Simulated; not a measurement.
# H2As4In2, PBEsol: a self-consistent calculation at fixed positions

Program: an electronic-structure code (development build), plane waves with its own PAW datasets. The cell is a known structure type with other elements put in, at an estimated volume. It was generated, and needn't be a real material.

## Input

Lengths are in Å, energies in eV and positions fractional. Keys for the starting density, mixing and convergence are left out.

```yaml
crystal:
  lattice:
    - [6.257226, 0.0, 0.0]
    - [0.0, 5.424515, 0.0]
    - [0.0, 0.0, 3.889948]
  atoms:
    - { symbol: H, position: [0.52, 0.213, 0.0] }
    - { symbol: H, position: [0.02, 0.787, 0.5] }
    - { symbol: As, position: [0.636, 0.018, 0.0] }
    - { symbol: As, position: [0.136, 0.982, 0.5] }
    - { symbol: As, position: [0.362, 0.478, 0.0] }
    - { symbol: As, position: [0.862, 0.522, 0.5] }
    - { symbol: In, position: [0.0, 0.26438, 0.0] }
    - { symbol: In, position: [0.5, 0.73562, 0.5] }
kpoints:
  mp_grid: { grid: [3, 4, 5], shift: [0.5, 0.5, 0.5] }
magnetization:
  spin_polarized: false
scf:
  occupations: { method: fermi_dirac }
  lower_state_search: "off"
hamiltonian:
  pseudopotentials: { kind: paw }
  xc: pbesol
basis:
  ecutwfc: 420
```

## Result

- Free energy: -30328.0482 eV per cell, -3791.0060 eV per atom (its zero depends on the PAW datasets)
- Energy extrapolated to zero smearing: -30328.0004 eV per cell
- Valence electrons: 88
- k-points at the start of the run: 12
- Spin: not polarised

Electrons near each atom are the smooth valence density's integral over a sphere (radii in Å: H 0.66, As 1.40, In 1.40). The spheres may overlap, only waves up to 11 Å⁻¹ are summed, and the values aren't ionic charges.

| Atom | Electrons |
|---|---|
| H 1 | 0.95 |
| H 2 | 0.95 |
| As 3 | 14.52 |
| As 4 | 14.52 |
| As 5 | 14.20 |
| As 6 | 14.20 |
| In 7 | 11.84 |
| In 8 | 11.84 |

Long-wave Fourier components of the smooth valence density, as its integral over the cell times exp(-iG·r), in electrons:

| h k l | d, Å | Re | Im |
|---|---|---|---|
| 0 1 0 | 5.425 | -1.42 | 0.00 |
| 1 1 0 | 4.099 | -0.28 | -13.4 |
| 1 -1 0 | 4.099 | 0.28 | 13.4 |
| 1 0 1 | 3.304 | -12.8 | 0.03 |
| 1 0 -1 | 3.304 | -12.8 | 0.03 |
| 0 1 1 | 3.161 | 0.00 | -22.2 |
| 0 1 -1 | 3.161 | 0.00 | -22.2 |
| 2 0 0 | 3.129 | 10.7 | -0.47 |
| 1 1 1 | 2.821 | -1.82 | 29.0 |
| 1 1 -1 | 2.821 | -1.82 | 29.0 |
| 1 -1 1 | 2.821 | -1.82 | 29.0 |
| 1 -1 -1 | 2.821 | -1.82 | 29.0 |
| 0 2 0 | 2.712 | 21.8 | 0.00 |
| 2 1 0 | 2.710 | -0.56 | -36.9 |

This state isn't known to be the ground state.
